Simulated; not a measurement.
# I4P4Eu8Pd, LDA: a self-consistent calculation at fixed positions

Program: an electronic-structure code (development build), plane waves with its own PAW datasets. The cell is a crystal's, with a point defect. It was generated, and needn't be a real material.

## Input

Lengths are in Å, energies in eV and positions fractional. Keys for the starting density, mixing and convergence are left out.

```yaml
crystal:
  lattice:
    - [4.276838, 7.513291, -0.086182]
    - [-4.469088, 7.624287, 0.003557]
    - [-0.045772, -2.564294, 7.656131]
  atoms:
    - { symbol: I, position: [0.981662, 0.010813, 0.992572] }
    - { symbol: I, position: [0.008332, 0.533189, 0.02998] }
    - { symbol: I, position: [0.478948, 0.982025, 0.007701] }
    - { symbol: I, position: [0.505772, 0.48488, 0.016436] }
    - { symbol: P, position: [0.242894, 0.242303, 0.459904] }
    - { symbol: P, position: [0.26317, 0.720552, 0.51875] }
    - { symbol: P, position: [0.778506, 0.239449, 0.549109] }
    - { symbol: P, position: [0.720596, 0.770357, 0.502009] }
    - { symbol: Eu, position: [0.130234, 0.118213, 0.730449] }
    - { symbol: Eu, position: [0.121039, 0.576041, 0.704883] }
    - { symbol: Eu, position: [0.625494, 0.148166, 0.722974] }
    - { symbol: Eu, position: [0.609099, 0.576593, 0.657711] }
    - { symbol: Eu, position: [0.382848, 0.384907, 0.300708] }
    - { symbol: Eu, position: [0.408428, 0.854431, 0.30627] }
    - { symbol: Eu, position: [0.867097, 0.396455, 0.327863] }
    - { symbol: Eu, position: [0.892024, 0.8692, 0.291047] }
    - { symbol: Pd, position: [0.13347, 0.731512, 0.084373] }
kpoints:
  mp_grid: { grid: [3, 3, 3], shift: [0.0, 0.5, 0.5] }
magnetization:
  spin_polarized: false
scf:
  occupations: { method: fermi_dirac }
  lower_state_search: "off"
hamiltonian:
  pseudopotentials: { kind: paw }
  xc: lda
basis:
  ecutwfc: 420
```

## Result

- Free energy: -107665.5618 eV per cell, -6333.2683 eV per atom (its zero depends on the PAW datasets)
- Energy extrapolated to zero smearing: -107662.0359 eV per cell
- Valence electrons: 242
- k-points at the start of the run: 14
- Spin: not polarised

Electrons near each atom are the smooth valence density's integral over a sphere (radii in Å: I 1.40, P 1.39, Eu 1.40, Pd 1.40). The spheres may overlap, only waves up to 11 Å⁻¹ are summed, and the values aren't ionic charges.

| Atom | Electrons |
|---|---|
| I 1 | 15.29 |
| I 2 | 15.31 |
| I 3 | 15.13 |
| I 4 | 15.15 |
| P 5 | 4.44 |
| P 6 | 4.49 |
| P 7 | 4.63 |
| P 8 | 4.51 |
| Eu 9 | 14.75 |
| Eu 10 | 14.75 |
| Eu 11 | 14.79 |
| Eu 12 | 14.88 |
| Eu 13 | 14.78 |
| Eu 14 | 14.83 |
| Eu 15 | 14.77 |
| Eu 16 | 14.81 |
| Pd 17 | 17.84 |

Long-wave Fourier components of the smooth valence density, as its integral over the cell times exp(-iG·r), in electrons:

| h k l | d, Å | Re | Im |
|---|---|---|---|
| 0 0 1 | 7.641 | 20.3 | -11.6 |
| 0 1 0 | 7.566 | -12.0 | 14.5 |
| 1 0 0 | 7.362 | 7.89 | -11.9 |
| 1 1 0 | 7.161 | 15.5 | 13.8 |
| 1 1 -1 | 6.348 | 2.13 | 17.3 |
| 1 0 -1 | 5.867 | 17.3 | -12.2 |
| 0 1 -1 | 5.841 | -11.7 | 10.1 |
| 0 1 1 | 5.007 | 29.6 | 16.9 |
| 1 0 1 | 4.874 | 8.29 | -16.4 |
| 1 1 1 | 4.544 | 13.5 | 18.8 |
| 1 -1 0 | 4.371 | -10.9 | -8.87 |
| 1 2 0 | 4.245 | -11.1 | -6.73 |
| 1 2 -1 | 4.244 | -19.5 | -16.2 |
| 2 1 -1 | 4.180 | 9.30 | 20.4 |

This state isn't known to be the ground state.
